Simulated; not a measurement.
# Ba2O6MnW, PBE: a self-consistent calculation at fixed positions

Program: an electronic-structure code (development build), plane waves with its own PAW datasets. The cell is strained, with displaced atoms. It was generated, and needn't be a real material.

## Input

Lengths are in Å, energies in eV and positions fractional. Keys for the starting density, mixing and convergence are left out.

```yaml
crystal:
  lattice:
    - [0.056892, 3.874491, 4.053658]
    - [4.269972, -0.0405, 4.15105]
    - [4.236172, 3.938082, -0.0067]
  atoms:
    - { symbol: Ba, position: [0.26983, 0.241243, 0.234642] }
    - { symbol: Ba, position: [0.745599, 0.725771, 0.766043] }
    - { symbol: O, position: [0.726352, 0.239176, 0.274335] }
    - { symbol: O, position: [0.262515, 0.766665, 0.253847] }
    - { symbol: O, position: [0.226564, 0.752148, 0.766214] }
    - { symbol: O, position: [0.749722, 0.213707, 0.756847] }
    - { symbol: O, position: [0.27791, 0.261829, 0.738855] }
    - { symbol: O, position: [0.739691, 0.770646, 0.244691] }
    - { symbol: Mn, position: [0.996058, 0.971397, 0.01291] }
    - { symbol: W, position: [0.494307, 0.502441, 0.525814] }
kpoints:
  mp_grid: { grid: [4, 4, 4], shift: [0.5, 0.0, 0.0] }
magnetization:
  spin_polarized: false
scf:
  occupations: { method: fermi_dirac }
  lower_state_search: "off"
hamiltonian:
  pseudopotentials: { kind: paw }
  xc: pbe
basis:
  ecutwfc: 420
```

## Result

- Free energy: -29594.4684 eV per cell, -2959.4468 eV per atom (its zero depends on the PAW datasets)
- Energy extrapolated to zero smearing: -29594.3735 eV per cell
- Valence electrons: 85
- k-points at the start of the run: 32
- Spin: not polarised

Electrons near each atom are the smooth valence density's integral over a sphere (radii in Å: Ba 1.40, O 0.95, Mn 1.40, W 1.40). The spheres may overlap, only waves up to 11 Å⁻¹ are summed, and the values aren't ionic charges.

| Atom | Electrons |
|---|---|
| Ba 1 | 7.43 |
| Ba 2 | 7.41 |
| O 3 | 5.61 |
| O 4 | 5.69 |
| O 5 | 5.68 |
| O 6 | 5.72 |
| O 7 | 5.71 |
| O 8 | 5.69 |
| Mn 9 | 14.98 |
| W 10 | 12.92 |

Long-wave Fourier components of the smooth valence density, as the integral over the cell of the density times exp(-iG·r), in electrons:

| h k l | d, Å | Re | Im |
|---|---|---|---|
| 0 1 0 | 4.777 | 4.03 | 2.39 |
| 0 0 1 | 4.729 | 3.27 | 0.55 |
| 1 1 1 | 4.710 | -0.08 | 3.05 |
| 1 0 0 | 4.627 | -0.29 | 0.11 |
| 0 1 1 | 4.224 | 20.7 | -0.83 |
| 1 1 0 | 4.104 | 20.6 | 5.74 |
| 1 0 1 | 3.925 | 20.8 | -0.39 |
| 1 2 1 | 2.976 | 14.1 | 4.65 |
| 1 0 -1 | 2.912 | 14.8 | 0.65 |
| 1 1 2 | 2.884 | 14.3 | -0.69 |
| 0 1 -1 | 2.874 | 14.1 | 6.16 |
| 1 -1 0 | 2.867 | 14.2 | -1.94 |
| 2 1 1 | 2.801 | 14.1 | 4.27 |
| 0 2 1 | 2.540 | 5.74 | 3.87 |

This state isn't known to be the ground state. Spin polarisation was switched off, and a magnetic state may lie much lower.
